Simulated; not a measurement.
# La6Sb2O6, r2SCAN: a self-consistent calculation at fixed positions

Program: an electronic-structure code (development build), plane waves with its own PAW datasets. The cell is a slab in vacuum. It was generated, and needn't be a real material.

## Input

Lengths are in Å, energies in eV and positions fractional. Keys for the starting density, mixing and convergence are left out.

```yaml
crystal:
  lattice:
    - [11.412477, 0.0, 0.0]
    - [0.162689, -7.476713, 0.0]
    - [0.0, 0.0, 20.4671894]
  atoms:
    - { symbol: La, position: [0.650961, 0.92548, 0.58136715] }
    - { symbol: La, position: [0.467227, 0.24184, 0.45402665] }
    - { symbol: La, position: [0.128605, 0.409747, 0.47268282] }
    - { symbol: La, position: [0.965394, 0.761234, 0.56652176] }
    - { symbol: La, position: [0.809371, 0.132445, 0.43314856] }
    - { symbol: La, position: [0.211309, 0.911838, 0.41529884] }
    - { symbol: Sb, position: [0.375253, 0.654691, 0.53211816] }
    - { symbol: Sb, position: [0.73897, 0.508232, 0.50564694] }
    - { symbol: O, position: [0.618284, 0.016761, 0.46677546] }
    - { symbol: O, position: [0.494566, 0.161661, 0.57501277] }
    - { symbol: O, position: [0.250352, 0.151841, 0.49473197] }
    - { symbol: O, position: [0.861343, 0.034882, 0.54801955] }
    - { symbol: O, position: [0.07324, 0.457524, 0.58470116] }
    - { symbol: O, position: [0.037636, 0.732057, 0.45196671] }
kpoints:
  mp_grid: { grid: [2, 3, 1], shift: [0.5, 0.5, 0.0] }
magnetization:
  spin_polarized: false
scf:
  occupations: { method: fermi_dirac, width: 0.0466 }
  lower_state_search: "off"
hamiltonian:
  pseudopotentials: { kind: paw }
  xc: r2scan
efield:
  axis: 3
  dipole_correction: true
basis:
  ecutwfc: 500
```

## Result

- Free energy: -54004.0462 eV per cell, -3857.4319 eV per atom (its zero depends on the PAW datasets)
- Energy extrapolated to zero smearing: -54003.9975 eV per cell
- Valence electrons: 132
- k-points at the start of the run: 3
- Spin: not polarised

Electrons near each atom are the smooth valence density's integral over a sphere (radii in Å: La 1.40, Sb 1.40, O 0.95). The spheres may overlap, only waves up to 11 Å⁻¹ are summed, and the values aren't ionic charges.

| Atom | Electrons |
|---|---|
| La 1 | 8.07 |
| La 2 | 8.07 |
| La 3 | 8.13 |
| La 4 | 8.11 |
| La 5 | 8.09 |
| La 6 | 8.08 |
| Sb 7 | 12.92 |
| Sb 8 | 13.02 |
| O 9 | 5.59 |
| O 10 | 5.45 |
| O 11 | 5.54 |
| O 12 | 5.57 |
| O 13 | 5.48 |
| O 14 | 5.54 |

Long-wave Fourier components of the smooth valence density, as its integral over the cell times exp(-iG·r), in electrons:

| h k l | d, Å | Re | Im |
|---|---|---|---|
| 0 0 1 | 20.467 | -122 | 2.92 |
| 1 0 0 | 11.410 | 0.47 | 2.93 |
| 0 0 2 | 10.234 | 96.0 | -5.28 |
| 1 0 1 | 9.966 | -5.16 | -4.77 |
| 1 0 -1 | 9.966 | 5.70 | -1.11 |
| 1 0 2 | 7.618 | 6.57 | 5.85 |
| 1 0 -2 | 7.618 | -10.9 | -0.28 |
| 0 1 0 | 7.477 | 4.83 | 1.43 |
| 0 1 1 | 7.023 | -8.45 | -5.06 |
| 0 1 -1 | 7.023 | 3.07 | 2.88 |
| 0 0 3 | 6.822 | -62.0 | 6.14 |
| 1 1 0 | 6.317 | -4.47 | 19.3 |
| 1 -1 0 | 6.192 | -12.6 | -1.91 |
| 0 1 2 | 6.037 | 7.55 | 6.80 |

This state isn't known to be the ground state.
